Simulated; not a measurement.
# Sb4I2, PBE: a self-consistent calculation at fixed positions

Program: an electronic-structure code (development build), plane waves with its own PAW datasets. The cell is a known structure type with other elements put in, then strained and with its atoms displaced. It was generated, and needn't be a real material.

## Input

Lengths are in Å, energies in eV and positions fractional. Keys for the starting density, mixing and convergence are left out.

```yaml
crystal:
  lattice:
    - [4.940526, -0.04058, 0.085478]
    - [-0.036588, 4.459092, -0.008883]
    - [-1.935728, -0.000873, 9.162068]
  atoms:
    - { symbol: Sb, position: [0.023422, 0.255521, 0.612465] }
    - { symbol: Sb, position: [0.946776, 0.741516, 0.393206] }
    - { symbol: I, position: [0.401661, 0.243644, 0.271233] }
    - { symbol: I, position: [0.57705, 0.73758, 0.694185] }
    - { symbol: Sb, position: [0.81351, 0.2005, 0.004806] }
    - { symbol: Sb, position: [0.159992, 0.72137, 0.984262] }
kpoints:
  mp_grid: { grid: [4, 4, 2], shift: [0.0, 0.5, 0.5] }
magnetization:
  spin_polarized: false
scf:
  occupations: { method: cold, width: 0.1285 }
  lower_state_search: "off"
hamiltonian:
  pseudopotentials: { kind: paw }
  xc: pbe
basis:
  ecutwfc: 420
```

## Result

- Free energy: -40961.8792 eV per cell, -6826.9799 eV per atom (its zero depends on the PAW datasets)
- Energy extrapolated to zero smearing: -40961.8719 eV per cell
- Valence electrons: 94
- k-points at the start of the run: 16
- Spin: not polarised

Electrons near each atom are the smooth valence density's integral over a sphere (radii in Å: Sb 1.40, I 1.40). The spheres may overlap, only waves up to 11 Å⁻¹ are summed, and the values aren't ionic charges.

| Atom | Electrons |
|---|---|
| Sb 1 | 12.91 |
| Sb 2 | 12.89 |
| I 3 | 14.99 |
| I 4 | 15.00 |
| Sb 5 | 12.97 |
| Sb 6 | 12.97 |

Long-wave Fourier components of the smooth valence density, as its integral over the cell times exp(-iG·r), in electrons:

| h k l | d, Å | Re | Im |
|---|---|---|---|
| 0 0 1 | 9.194 | -1.28 | 0.51 |
| 1 0 0 | 4.851 | 10.7 | 1.50 |
| 1 0 -1 | 4.672 | 7.55 | -2.66 |
| 0 0 2 | 4.597 | 4.39 | -3.62 |
| 0 1 0 | 4.459 | -0.04 | 0.31 |
| 0 1 -1 | 4.017 | 13.9 | -0.98 |
| 0 1 1 | 4.006 | -9.15 | -4.11 |
| 1 0 1 | 3.989 | -9.13 | -0.97 |
| 1 0 -2 | 3.706 | 27.6 | -0.57 |
| 1 -1 0 | 3.311 | -0.49 | 3.04 |
| 1 1 0 | 3.256 | 0.14 | 3.62 |
| 1 -1 -1 | 3.249 | 7.31 | 2.66 |
| 0 1 -2 | 3.206 | 12.1 | 2.97 |
| 1 1 -1 | 3.203 | -5.84 | 3.92 |

This state isn't known to be the ground state.
